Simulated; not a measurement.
# Pd3Pt3Ce3, r2SCAN: a self-consistent calculation at fixed positions

Program: an electronic-structure code (development build), plane waves with its own PAW datasets. The cell is a known structure type with other elements put in, at an estimated volume. It was generated, and needn't be a real material.

## Input

Lengths are in Å, energies in eV and positions fractional. Keys for the starting density, mixing and convergence are left out.

```yaml
crystal:
  lattice:
    - [7.361812, 0.0, 0.0]
    - [-3.680906, 6.375517, 0.0]
    - [0.0, 0.0, 3.721283]
  atoms:
    - { symbol: Pd, position: [0.0, 0.0, 0.5] }
    - { symbol: Pt, position: [0.245, 0.0, 0.0] }
    - { symbol: Pt, position: [0.755, 0.755, 0.0] }
    - { symbol: Pt, position: [0.0, 0.245, 0.0] }
    - { symbol: Pd, position: [0.3333, 0.6667, 0.0] }
    - { symbol: Pd, position: [0.6667, 0.3333, 0.0] }
    - { symbol: Ce, position: [0.585, 0.0, 0.5] }
    - { symbol: Ce, position: [0.415, 0.415, 0.5] }
    - { symbol: Ce, position: [0.0, 0.585, 0.5] }
kpoints:
  mp_grid: { grid: [3, 3, 5], shift: [0.0, 0.0, 0.0] }
magnetization:
  spin_polarized: false
scf:
  occupations: { method: fermi_dirac }
  lower_state_search: standard
hamiltonian:
  pseudopotentials: { kind: paw }
  xc: r2scan
basis:
  ecutwfc: 500
```

## Result

- Free energy: -78344.0693 eV per cell, -8704.8966 eV per atom (its zero depends on the PAW datasets)
- Energy extrapolated to zero smearing: -78343.8521 eV per cell
- Valence electrons: 144
- k-points at the start of the run: 12
- Spin: not polarised

Electrons near each atom are the smooth valence density's integral over a sphere (radii in Å: Pd 1.40, Pt 1.40, Ce 1.40). The spheres may overlap, only waves up to 11 Å⁻¹ are summed, and the values aren't ionic charges.

| Atom | Electrons |
|---|---|
| Pd 1 | 17.69 |
| Pt 2 | 17.07 |
| Pt 3 | 17.07 |
| Pt 4 | 17.07 |
| Pd 5 | 17.56 |
| Pd 6 | 17.56 |
| Ce 7 | 9.37 |
| Ce 8 | 9.37 |
| Ce 9 | 9.37 |

Long-wave Fourier components of the smooth valence density, as its integral over the cell times exp(-iG·r), in electrons:

| h k l | d, Å | Re | Im |
|---|---|---|---|
| 0 1 0 | 6.375 | 10.2 | 0.00 |
| 1 0 0 | 6.375 | 10.2 | 0.00 |
| 1 -1 0 | 6.375 | 10.2 | 0.00 |
| 0 0 1 | 3.721 | 33.7 | 0.00 |
| 1 1 0 | 3.681 | 20.5 | -13.4 |
| 1 -2 0 | 3.681 | 20.5 | -13.4 |
| 2 -1 0 | 3.681 | 20.5 | 13.4 |
| 0 1 1 | 3.214 | -8.74 | 0.00 |
| 0 1 -1 | 3.214 | -8.74 | 0.00 |
| 1 0 1 | 3.214 | -8.74 | 0.00 |
| 1 0 -1 | 3.214 | -8.74 | 0.00 |
| 1 -1 1 | 3.214 | -8.75 | 0.00 |
| 1 -1 -1 | 3.214 | -8.75 | 0.00 |
| 0 2 0 | 3.188 | -1.63 | 0.00 |

This state isn't known to be the ground state.
